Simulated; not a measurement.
# BeB2, r2SCAN: a self-consistent calculation at fixed positions

Program: an electronic-structure code (development build), plane waves with its own PAW datasets. The cell is a known structure type with other elements put in, at an estimated volume. It was generated, and needn't be a real material.

## Input

Lengths are in Å, energies in eV and positions fractional. Keys for the starting density, mixing and convergence are left out.

```yaml
crystal:
  lattice:
    - [2.802139, 0.0, 0.0]
    - [-1.40107, 2.426725, 0.0]
    - [0.0, 0.0, 2.830096]
  atoms:
    - { symbol: Be, position: [0.0, 0.0, 0.0] }
    - { symbol: B, position: [0.33333, 0.66667, 0.5] }
    - { symbol: B, position: [0.66666, 0.33333, 0.5] }
kpoints:
  mp_grid: { grid: [7, 7, 6], shift: [0.0, 0.0, 0.0] }
magnetization:
  spin_polarized: false
scf:
  occupations: { method: fermi_dirac }
  lower_state_search: "off"
hamiltonian:
  pseudopotentials: { kind: paw }
  xc: r2scan
basis:
  ecutwfc: 500
```

## Result

- Free energy: -405.8176 eV per cell, -135.2725 eV per atom (its zero depends on the PAW datasets)
- Energy extrapolated to zero smearing: -405.8100 eV per cell
- Valence electrons: 8
- k-points at the start of the run: 32
- Spin: not polarised

Electrons near each atom are the smooth valence density's integral over a sphere (radii in Å: Be 1.31, B 1.15). The spheres may overlap, only waves up to 11 Å⁻¹ are summed, and the values aren't ionic charges.

| Atom | Electrons |
|---|---|
| Be 1 | 2.55 |
| B 2 | 3.81 |
| B 3 | 3.81 |

Long-wave Fourier components of the smooth valence density, as its integral over the cell times exp(-iG·r), in electrons:

| h k l | d, Å | Re | Im |
|---|---|---|---|
| 0 0 1 | 2.830 | -2.30 | 0.00 |
| 1 0 0 | 2.427 | -0.77 | 0.00 |
| 0 1 0 | 2.427 | -0.77 | 0.00 |
| 1 -1 0 | 2.427 | -0.77 | 0.00 |
| 1 0 1 | 1.842 | 0.40 | 0.00 |
| 1 0 -1 | 1.842 | 0.40 | 0.00 |
| 0 1 1 | 1.842 | 0.40 | 0.00 |
| 0 1 -1 | 1.842 | 0.40 | 0.00 |
| 1 -1 1 | 1.842 | 0.40 | 0.00 |
| 1 -1 -1 | 1.842 | 0.40 | 0.00 |
| 0 0 2 | 1.415 | 0.15 | 0.00 |
| 1 1 0 | 1.401 | -0.21 | 0.00 |
| 1 -2 0 | 1.401 | -0.21 | 0.00 |
| 2 -1 0 | 1.401 | -0.21 | 0.00 |

This state isn't known to be the ground state.
